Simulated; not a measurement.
# Dy4Br4, a composed functional: a self-consistent calculation at fixed positions

Program: an electronic-structure code (development build), plane waves with its own PAW datasets. The cell is a known structure type with other elements put in, at an estimated volume. It was generated, and needn't be a real material.

## Input

Lengths are in Å, energies in eV and positions fractional. Keys for the starting density, mixing and convergence are left out.

```yaml
crystal:
  lattice:
    - [4.131907, 0.0, 0.0]
    - [0.0, 7.085118, 0.0]
    - [-0.06187, 0.0, 6.954376]
  atoms:
    - { symbol: Dy, position: [0.132, 0.5019, 0.45797] }
    - { symbol: Dy, position: [0.632, 0.0019, 0.45797] }
    - { symbol: Dy, position: [0.132, 0.4981, 0.95798] }
    - { symbol: Dy, position: [0.632, 0.9981, 0.95797] }
    - { symbol: Br, position: [0.13069, 0.16775, 0.70856] }
    - { symbol: Br, position: [0.63069, 0.66775, 0.70856] }
    - { symbol: Br, position: [0.13069, 0.83225, 0.20856] }
    - { symbol: Br, position: [0.63069, 0.33225, 0.20856] }
kpoints:
  mp_grid: { grid: [4, 3, 3], shift: [0.5, 0.5, 0.5] }
magnetization:
  spin_polarized: false
scf:
  occupations: { method: fermi_dirac }
  lower_state_search: "off"
hamiltonian:
  pseudopotentials: { kind: paw }
  xc: { exchange: { b88: 0.46, rpw86: 0.54 }, correlation: pbe }
basis:
  ecutwfc: 420
```

## Result

- Free energy: -53843.6509 eV per cell, -6730.4564 eV per atom (its zero depends on the PAW datasets)
- Energy extrapolated to zero smearing: -53842.2410 eV per cell
- Valence electrons: 108
- k-points at the start of the run: 12
- Spin: not polarised

Electrons near each atom are the smooth valence density's integral over a sphere (radii in Å: Dy 1.40, Br 1.40). The spheres may overlap, only waves up to 11 Å⁻¹ are summed, and the values aren't ionic charges.

| Atom | Electrons |
|---|---|
| Dy 1 | 18.07 |
| Dy 2 | 18.07 |
| Dy 3 | 18.07 |
| Dy 4 | 18.07 |
| Br 5 | 6.23 |
| Br 6 | 6.23 |
| Br 7 | 6.23 |
| Br 8 | 6.23 |

Long-wave Fourier components of the smooth valence density, as its integral over the cell times exp(-iG·r), in electrons:

| h k l | d, Å | Re | Im |
|---|---|---|---|
| 1 1 0 | 3.569 | -33.5 | 36.7 |
| 1 -1 0 | 3.569 | -33.5 | 36.7 |
| 0 2 0 | 3.543 | 49.3 | 0.00 |
| 0 0 2 | 3.477 | 35.8 | 21.0 |
| 1 1 -1 | 3.185 | -5.71 | 9.37 |
| 1 -1 -1 | 3.185 | 5.71 | -9.37 |
| 1 1 1 | 3.166 | 8.84 | -6.30 |
| 1 -1 1 | 3.166 | -8.84 | 6.30 |
| 0 2 1 | 3.157 | 9.96 | 3.96 |
| 0 2 -1 | 3.157 | -9.96 | 3.96 |
| 1 1 -2 | 2.500 | -10.2 | 46.7 |
| 1 -1 -2 | 2.500 | -10.2 | 46.7 |
| 0 2 2 | 2.482 | 41.1 | 23.9 |
| 0 2 -2 | 2.482 | 41.1 | -23.9 |

This state isn't known to be the ground state.
